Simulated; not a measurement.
# Ce2CrH6, PBE +U: a self-consistent calculation at fixed positions

Program: an electronic-structure code (development build), plane waves with its own PAW datasets. The cell is a known structure type with other elements put in, at an estimated volume. It was generated, and needn't be a real material.

## Input

Lengths are in Å, energies in eV and positions fractional. Keys for the starting density, mixing and convergence are left out.

```yaml
crystal:
  lattice:
    - [5.46011132, 0.0, 0.0]
    - [-2.73005515, 4.72859786, 0.0]
    - [0.0, 0.0, 4.06604028]
  atoms:
    - { symbol: Ce, position: [0.3333, 0.6667, 0.2641] }
    - { symbol: Ce, position: [0.6667, 0.3333, 0.7359] }
    - { symbol: Cr, position: [0.0, 0.0, 0.0] }
    - { symbol: H, position: [0.8221, 0.1779, 0.243] }
    - { symbol: H, position: [0.8221, 0.6442, 0.243] }
    - { symbol: H, position: [0.3558, 0.1779, 0.243] }
    - { symbol: H, position: [0.1779, 0.8221, 0.757] }
    - { symbol: H, position: [0.6442, 0.8221, 0.757] }
    - { symbol: H, position: [0.1779, 0.3558, 0.757] }
kpoints:
  mp_grid: { grid: [4, 4, 5], shift: [0.0, 0.0, 0.5] }
magnetization:
  spin_polarized: true
scf:
  occupations: { method: methfessel_paxton, width: 0.2286 }
hamiltonian:
  pseudopotentials: { kind: paw }
  xc: pbe
  hubbard:
    projectors: all-electron-ortho-atomic
    sites:
      - { species: Ce, l: f, u_eff: 6.0 }
      - { species: Cr, l: d, u_eff: 5.37 }
basis:
  ecutwfc: 420
```

## Result

- Free energy: -16622.8956 eV per cell, -1846.9884 eV per atom (its zero depends on the PAW datasets)
- Energy extrapolated to zero smearing: -16622.8971 eV per cell
- Valence electrons: 44
- k-points at the start of the run: 27
- Spin: collinear
- Total spin moment of the cell: about 7.7 μB

Electrons near each atom are the smooth valence density's integral over a sphere (radii in Å: Ce 1.40, Cr 1.40, H 0.66). The spheres may overlap, only waves up to 11 Å⁻¹ are summed, and the values aren't ionic charges. The spin moments are the program's own, from other spheres that don't overlap.

| Atom | Electrons | Spin moment, μB |
|---|---|---|
| Ce 1 | 9.29 | 1.10 |
| Ce 2 | 9.29 | 1.10 |
| Cr 3 | 13.25 | 3.26 |
| H 4 | 0.65 | -0.01 |
| H 5 | 0.65 | -0.01 |
| H 6 | 0.65 | -0.01 |
| H 7 | 0.65 | -0.01 |
| H 8 | 0.65 | -0.01 |
| H 9 | 0.65 | -0.01 |

Long-wave Fourier components of the smooth valence density, as its integral over the cell times exp(-iG·r), in electrons:

| h k l | d, Å | Re | Im |
|---|---|---|---|
| 1 0 0 | 4.729 | 4.34 | 0.00 |
| 0 1 0 | 4.729 | 4.34 | 0.00 |
| 1 -1 0 | 4.729 | 4.34 | 0.00 |
| 0 0 1 | 4.066 | 10.1 | 0.00 |
| 0 1 1 | 3.083 | 16.8 | 0.00 |
| 0 1 -1 | 3.083 | 3.36 | 0.00 |
| 1 0 1 | 3.083 | 3.36 | 0.00 |
| 1 0 -1 | 3.083 | 16.8 | 0.00 |
| 1 -1 1 | 3.083 | 16.8 | 0.00 |
| 1 -1 -1 | 3.083 | 3.37 | 0.00 |
| 1 1 0 | 2.730 | 15.3 | 0.00 |
| 2 -1 0 | 2.730 | 15.3 | 0.00 |
| 1 -2 0 | 2.730 | 15.3 | 0.00 |
| 2 0 0 | 2.364 | 3.45 | 0.00 |

This state isn't known to be the ground state. An open f shell has many self-consistent states, and a run often ends in a higher one.
